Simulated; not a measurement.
# CuO4Sn2, revPBE0: a self-consistent calculation at fixed positions

Program: an electronic-structure code (development build), plane waves with its own PAW datasets. The cell is a known structure type with other elements put in, at an estimated volume. It was generated, and needn't be a real material.

## Input

Lengths are in Å, energies in eV and positions fractional. Keys for the starting density, mixing and convergence are left out.

```yaml
crystal:
  lattice:
    - [0.0, 3.954318, 0.0]
    - [3.954318, 0.0, 0.0]
    - [1.977159, 1.977159, -6.035906]
  atoms:
    - { symbol: Cu, position: [0.0, 0.0, 0.0] }
    - { symbol: O, position: [0.5, 0.0, 0.0] }
    - { symbol: O, position: [0.0, 0.5, 0.0] }
    - { symbol: Sn, position: [0.3529, 0.3529, 0.2942] }
    - { symbol: Sn, position: [0.6471, 0.6471, 0.7058] }
    - { symbol: O, position: [0.75, 0.25, 0.5] }
    - { symbol: O, position: [0.25, 0.75, 0.5] }
kpoints:
  mp_grid: { grid: [3, 3, 2], shift: [0, 0, 0] }
magnetization:
  spin_polarized: false
scf:
  occupations: { method: cold, width: 0.074 }
hamiltonian:
  pseudopotentials: { kind: paw }
  xc: revpbe0
basis:
  ecutwfc: 420
```

## Result

The hybrid ran on the mesh above. Its free energy and density were then corrected to a 5×5×3 mesh, by adding the change that a revPBE run showed between the two meshes.

- Free energy: -20958.8597 eV per cell, -2994.1228 eV per atom (its zero depends on the PAW datasets)
- Valence electrons: 71
- k-points at the start of the run: 8
- Spin: not polarised

Electrons near each atom are the smooth valence density's integral over a sphere (radii in Å: Cu 1.40, O 0.95, Sn 1.40). The spheres may overlap, only waves up to 11 Å⁻¹ are summed, and the values aren't ionic charges.

| Atom | Electrons |
|---|---|
| Cu 1 | 18.96 |
| O 2 | 5.59 |
| O 3 | 5.59 |
| Sn 4 | 11.88 |
| Sn 5 | 11.88 |
| O 6 | 5.62 |
| O 7 | 5.62 |

Long-wave Fourier components of the smooth valence density, as its integral over the cell times exp(-iG·r), in electrons:

| h k l | d, Å | Re | Im |
|---|---|---|---|
| 0 0 1 | 6.036 | 11.1 | 0.00 |
| 0 1 0 | 3.758 | 4.33 | 0.00 |
| 0 1 1 | 3.758 | 4.34 | 0.00 |
| 1 0 0 | 3.758 | 4.33 | 0.00 |
| 1 0 1 | 3.758 | 4.34 | 0.00 |
| 0 0 2 | 3.018 | 18.8 | 0.00 |
| 0 1 2 | 2.820 | 28.4 | 0.00 |
| 0 1 -1 | 2.820 | 28.4 | 0.00 |
| 1 0 2 | 2.820 | 28.4 | 0.00 |
| 1 0 -1 | 2.820 | 28.4 | 0.00 |
| 1 1 1 | 2.796 | 12.1 | 0.00 |
| 1 -1 0 | 2.796 | 12.1 | 0.00 |
| 1 1 0 | 2.537 | 9.70 | 0.00 |
| 1 1 2 | 2.537 | 9.69 | 0.00 |

This state isn't known to be the ground state.
